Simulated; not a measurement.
# K2O2Pt, HSE06: a self-consistent calculation at fixed positions

Program: an electronic-structure code (development build), plane waves with its own PAW datasets. The cell is a known structure type with other elements put in, at an estimated volume. It was generated, and needn't be a real material.

## Input

Lengths are in Å, energies in eV and positions fractional. Keys for the starting density, mixing and convergence are left out.

```yaml
crystal:
  lattice:
    - [0.0, 3.551378, 0.0]
    - [5.220606, 0.0, 0.0]
    - [2.610303, 1.775689, -5.458579]
  atoms:
    - { symbol: K, position: [0.32, 0.32, 0.36] }
    - { symbol: K, position: [0.68, 0.68, 0.64] }
    - { symbol: O, position: [0.36, 0.86, 0.28] }
    - { symbol: O, position: [0.64, 0.14, 0.72] }
    - { symbol: Pt, position: [0.0, 0.0, 0.0] }
kpoints:
  mp_grid: { grid: [3, 2, 2], shift: [0, 0, 0] }
magnetization:
  spin_polarized: false
scf:
  occupations: { method: fermi_dirac }
hamiltonian:
  pseudopotentials: { kind: paw }
  xc: hse06
basis:
  ecutwfc: 420
```

## Result

The hybrid ran on the mesh above. Its free energy and density were then corrected to a 5×4×4 mesh, by adding the change that a PBE run showed between the two meshes.

- Free energy: -16735.4409 eV per cell, -3347.0882 eV per atom (its zero depends on the PAW datasets)
- Valence electrons: 48
- k-points at the start of the run: 6
- Spin: not polarised

Electrons near each atom are the smooth valence density's integral over a sphere (radii in Å: K 1.40, O 0.95, Pt 1.40). The spheres may overlap, only waves up to 11 Å⁻¹ are summed, and the values aren't ionic charges.

| Atom | Electrons |
|---|---|
| K 1 | 7.89 |
| K 2 | 7.89 |
| O 3 | 5.51 |
| O 4 | 5.51 |
| Pt 5 | 16.54 |

Long-wave Fourier components of the smooth valence density, as its integral over the cell times exp(-iG·r), in electrons:

| h k l | d, Å | Re | Im |
|---|---|---|---|
| 0 0 1 | 5.459 | 3.84 | 0.00 |
| 0 1 0 | 4.710 | 15.6 | 0.00 |
| 0 1 1 | 4.710 | 15.6 | 0.00 |
| 1 0 0 | 3.377 | 1.00 | 0.00 |
| 1 0 1 | 3.377 | 1.00 | 0.00 |
| 0 1 2 | 2.985 | 12.6 | 0.00 |
| 0 1 -1 | 2.985 | 12.6 | 0.00 |
| 1 1 1 | 2.936 | 11.7 | 0.00 |
| 1 -1 0 | 2.936 | 11.7 | 0.00 |
| 0 0 2 | 2.729 | 0.35 | 0.00 |
| 0 2 1 | 2.610 | 25.7 | 0.00 |
| 1 1 0 | 2.586 | 5.33 | 0.00 |
| 1 1 2 | 2.586 | 5.33 | 0.00 |
| 1 -1 1 | 2.586 | 5.33 | 0.00 |

This state isn't known to be the ground state.
